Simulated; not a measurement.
# Bi8Zn7TlBa4, r2SCAN: a self-consistent calculation at fixed positions

Program: an electronic-structure code (development build), plane waves with its own PAW datasets. The cell is a crystal's, with a point defect. It was generated, and needn't be a real material.

## Input

Lengths are in Å, energies in eV and positions fractional. Keys for the starting density, mixing and convergence are left out.

```yaml
crystal:
  lattice:
    - [6.864398, 4.021, 0.067681]
    - [-4.652585, 8.17419, 0.0782]
    - [0.02417, 0.090318, 8.434166]
  atoms:
    - { symbol: Bi, position: [0.158515, 0.248999, 0.274192] }
    - { symbol: Bi, position: [0.172822, 0.766877, 0.263253] }
    - { symbol: Bi, position: [0.670382, 0.002108, 0.269538] }
    - { symbol: Bi, position: [0.670263, 0.508043, 0.266056] }
    - { symbol: Bi, position: [0.340104, 0.517904, 0.719707] }
    - { symbol: Bi, position: [0.333277, 0.002372, 0.721064] }
    - { symbol: Bi, position: [0.836436, 0.248698, 0.766606] }
    - { symbol: Bi, position: [0.815826, 0.75021, 0.75541] }
    - { symbol: Zn, position: [0.182886, 0.228744, 0.653583] }
    - { symbol: Zn, position: [0.158324, 0.756435, 0.60074] }
    - { symbol: Zn, position: [0.683028, 0.997302, 0.63081] }
    - { symbol: Zn, position: [0.678305, 0.484402, 0.621836] }
    - { symbol: Zn, position: [0.3372, 0.49825, 0.364339] }
    - { symbol: Zn, position: [0.328585, 0.002111, 0.38197] }
    - { symbol: Tl, position: [0.855518, 0.23279, 0.376794] }
    - { symbol: Zn, position: [0.861851, 0.761344, 0.374572] }
    - { symbol: Ba, position: [0.983177, 0.015037, 0.996235] }
    - { symbol: Ba, position: [0.981353, 0.486318, 0.981055] }
    - { symbol: Ba, position: [0.513766, 0.754164, 0.980985] }
    - { symbol: Ba, position: [0.51201, 0.241097, 0.993899] }
kpoints:
  mp_grid: { grid: [3, 2, 2], shift: [0.5, 0.0, 0.5] }
magnetization:
  spin_polarized: false
scf:
  occupations: { method: gaussian, width: 0.1514 }
  lower_state_search: "off"
hamiltonian:
  pseudopotentials: { kind: paw }
  xc: r2scan
basis:
  ecutwfc: 500
```

## Result

- Free energy: -157889.7965 eV per cell, -7894.4898 eV per atom (its zero depends on the PAW datasets)
- Energy extrapolated to zero smearing: -157889.7674 eV per cell
- Valence electrons: 257
- k-points at the start of the run: 6
- Spin: not polarised

Electrons near each atom are the smooth valence density's integral over a sphere (radii in Å: Bi 1.40, Zn 1.40, Tl 1.40, Ba 1.40). The spheres may overlap, only waves up to 11 Å⁻¹ are summed, and the values aren't ionic charges.

| Atom | Electrons |
|---|---|
| Bi 1 | 13.08 |
| Bi 2 | 13.01 |
| Bi 3 | 13.02 |
| Bi 4 | 12.97 |
| Bi 5 | 12.95 |
| Bi 6 | 13.05 |
| Bi 7 | 13.06 |
| Bi 8 | 13.04 |
| Zn 9 | 11.11 |
| Zn 10 | 11.00 |
| Zn 11 | 11.01 |
| Zn 12 | 10.99 |
| Zn 13 | 10.99 |
| Zn 14 | 11.07 |
| Tl 15 | 11.46 |
| Zn 16 | 11.03 |
| Ba 17 | 7.41 |
| Ba 18 | 7.39 |
| Ba 19 | 7.41 |
| Ba 20 | 7.38 |

Long-wave Fourier components of the smooth valence density, as its integral over the cell times exp(-iG·r), in electrons:

| h k l | d, Å | Re | Im |
|---|---|---|---|
| 0 1 0 | 9.404 | 6.62 | -1.37 |
| 0 0 1 | 8.432 | -39.8 | 2.08 |
| 1 0 0 | 7.954 | 3.54 | 3.41 |
| 0 1 1 | 6.329 | -1.06 | -3.79 |
| 0 1 -1 | 6.229 | -4.24 | -2.80 |
| 1 1 0 | 6.110 | 4.02 | -4.14 |
| 1 -1 0 | 6.037 | 2.82 | 0.56 |
| 1 0 1 | 5.833 | -2.83 | 5.35 |
| 1 0 -1 | 5.740 | 2.98 | 11.8 |
| 1 1 1 | 5.002 | 0.10 | -6.40 |
| 1 -1 1 | 4.913 | -1.60 | 4.78 |
| 1 -1 -1 | 4.904 | -0.69 | 4.62 |
| 1 1 -1 | 4.895 | -6.12 | 0.85 |
| 0 2 0 | 4.702 | 0.62 | -2.91 |

This state isn't known to be the ground state.
